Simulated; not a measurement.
# Ru2Sn8Mg2, PBEsol +U: a self-consistent calculation at fixed positions

Program: an electronic-structure code (development build), plane waves with its own PAW datasets. The cell is a slab in vacuum. It was generated, and needn't be a real material.

## Input

Lengths are in Å, energies in eV and positions fractional. Keys for the starting density, mixing and convergence are left out.

```yaml
crystal:
  lattice:
    - [9.560568, 0.0, 0.0]
    - [-0.303861, 7.271421, 0.0]
    - [0.0, 0.0, 15.078936]
  atoms:
    - { symbol: Ru, position: [0.967205, 0.684906, 0.100492] }
    - { symbol: Ru, position: [0.470178, 0.695692, 0.109478] }
    - { symbol: Sn, position: [0.213206, 0.655373, 0.216026] }
    - { symbol: Sn, position: [0.377947, 0.361452, 0.044324] }
    - { symbol: Sn, position: [0.729655, 0.494706, 0.11098] }
    - { symbol: Sn, position: [0.054532, 0.382366, 0.036319] }
    - { symbol: Sn, position: [0.370201, 0.028442, 0.176804] }
    - { symbol: Sn, position: [0.737948, 0.910475, 0.103882] }
    - { symbol: Sn, position: [0.075822, 0.019693, 0.189287] }
    - { symbol: Sn, position: [0.252778, 0.738969, 0.01218] }
    - { symbol: Mg, position: [0.477061, 0.396245, 0.240154] }
    - { symbol: Mg, position: [0.953867, 0.399516, 0.234907] }
kpoints:
  mp_grid: { grid: [2, 3, 1], shift: [0.5, 0.5, 0.0] }
magnetization:
  spin_polarized: false
scf:
  occupations: { method: fermi_dirac }
  lower_state_search: "off"
hamiltonian:
  pseudopotentials: { kind: paw }
  xc: pbesol
  hubbard:
    projectors: atomic
    sites: [{ species: Ru, l: d, u: 3.1, j: 0.43 }]
basis:
  ecutwfc: 420
```

## Result

- Free energy: -63044.9453 eV per cell, -5253.7454 eV per atom (its zero depends on the PAW datasets)
- Energy extrapolated to zero smearing: -63044.8005 eV per cell
- Valence electrons: 164
- k-points at the start of the run: 3
- Spin: not polarised

Electrons near each atom are the smooth valence density's integral over a sphere (radii in Å: Ru 1.40, Sn 1.40, Mg 1.40). The spheres may overlap, only waves up to 11 Å⁻¹ are summed, and the values aren't ionic charges.

| Atom | Electrons |
|---|---|
| Ru 1 | 15.14 |
| Ru 2 | 15.10 |
| Sn 3 | 12.18 |
| Sn 4 | 12.16 |
| Sn 5 | 12.21 |
| Sn 6 | 12.18 |
| Sn 7 | 12.21 |
| Sn 8 | 12.06 |
| Sn 9 | 12.17 |
| Sn 10 | 12.19 |
| Mg 11 | 8.73 |
| Mg 12 | 8.75 |

Eigenvalues of the Hubbard occupation matrices (for one spin):

- Ru 1 4d: 0.81 0.83 0.85 0.87 0.91
- Ru 2 4d: 0.82 0.83 0.85 0.86 0.90

Long-wave Fourier components of the smooth valence density, as the integral over the cell of the density times exp(-iG·r), in electrons:

| h k l | d, Å | Re | Im |
|---|---|---|---|
| 0 0 1 | 15.079 | 102 | -102 |
| 1 0 0 | 9.552 | 5.35 | -27.3 |
| 1 0 1 | 8.069 | -10.8 | -17.1 |
| 1 0 -1 | 8.069 | 15.5 | -10.9 |
| 0 0 2 | 7.540 | 0.88 | -94.3 |
| 0 1 0 | 7.271 | -27.6 | 23.8 |
| 0 1 1 | 6.550 | -7.02 | 32.0 |
| 0 1 -1 | 6.550 | -32.0 | 9.67 |
| 1 0 2 | 5.918 | -1.03 | 1.72 |
| 1 0 -2 | 5.918 | -1.43 | 1.73 |
| 1 -1 0 | 5.906 | -6.56 | -2.08 |
| 1 1 0 | 5.673 | 2.93 | -0.72 |
| 1 -1 1 | 5.499 | -10.6 | 5.69 |
| 1 -1 -1 | 5.499 | 5.57 | 1.71 |

This state isn't known to be the ground state.
